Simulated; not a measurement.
# Se4TiZr, ωPBEh: a self-consistent calculation at fixed positions

Program: an electronic-structure code (development build), plane waves with its own PAW datasets. The cell is strained, with displaced atoms. It was generated, and needn't be a real material.

## Input

Lengths are in Å, energies in eV and positions fractional. Keys for the starting density, mixing and convergence are left out.

```yaml
crystal:
  lattice:
    - [5.98622, 0.027135, -0.126767]
    - [0.016321, 3.680951, 0.018167]
    - [-0.128845, 0.0307, 6.217236]
  atoms:
    - { symbol: Se, position: [0.255092, 0.979616, 0.318434] }
    - { symbol: Se, position: [0.734464, 0.987913, 0.672479] }
    - { symbol: Ti, position: [0.947818, 0.000821, 0.003502], spin: 1.0 }
    - { symbol: Se, position: [0.239652, 0.498433, 0.824218] }
    - { symbol: Se, position: [0.75835, 0.530719, 0.18612] }
    - { symbol: Zr, position: [0.980527, 0.526415, 0.493266] }
kpoints:
  mp_grid: { grid: [2, 3, 2], shift: [0, 0, 0] }
magnetization:
  spin_polarized: true
scf:
  occupations: { method: cold, width: 0.0224 }
hamiltonian:
  pseudopotentials: { kind: paw }
  xc: wpbeh
basis:
  ecutwfc: 420
```

## Result

The hybrid ran on the mesh above. Its free energy and density were then corrected to a 3×5×3 mesh, by adding the change that a PBE run showed between the two meshes.

- Free energy: -28571.9963 eV per cell, -4761.9994 eV per atom (its zero depends on the PAW datasets)
- Valence electrons: 88
- k-points at the start of the run: 8
- Spin: collinear, with every site's spin moment under 0.01 μB

Electrons near each atom are the smooth valence density's integral over a sphere (radii in Å: Se 1.40, Ti 1.40, Zr 1.40). The spheres may overlap, only waves up to 11 Å⁻¹ are summed, and the values aren't ionic charges.

| Atom | Electrons |
|---|---|
| Se 1 | 15.07 |
| Se 2 | 15.25 |
| Ti 3 | 10.88 |
| Se 4 | 15.05 |
| Se 5 | 15.45 |
| Zr 6 | 10.28 |

Long-wave Fourier components of the smooth valence density, as its integral over the cell times exp(-iG·r), in electrons:

| h k l | d, Å | Re | Im |
|---|---|---|---|
| 0 0 1 | 6.213 | -0.12 | -1.37 |
| 1 0 0 | 5.982 | 19.1 | 4.27 |
| 1 0 -1 | 4.402 | 1.48 | 1.65 |
| 1 0 1 | 4.222 | 2.23 | -0.67 |
| 0 1 0 | 3.681 | 1.22 | 5.92 |
| 0 1 1 | 3.181 | -3.04 | -1.27 |
| 0 1 -1 | 3.153 | -8.44 | -1.29 |
| 1 1 0 | 3.148 | -3.58 | 2.88 |
| 1 -1 0 | 3.122 | 0.08 | 0.81 |
| 0 0 2 | 3.106 | -14.6 | 0.36 |
| 2 0 0 | 2.991 | -31.8 | 4.11 |
| 1 -1 -1 | 2.824 | 50.4 | 4.26 |
| 1 1 -1 | 2.823 | 48.1 | 2.88 |
| 1 0 -2 | 2.805 | -20.7 | 1.83 |

This state isn't known to be the ground state.
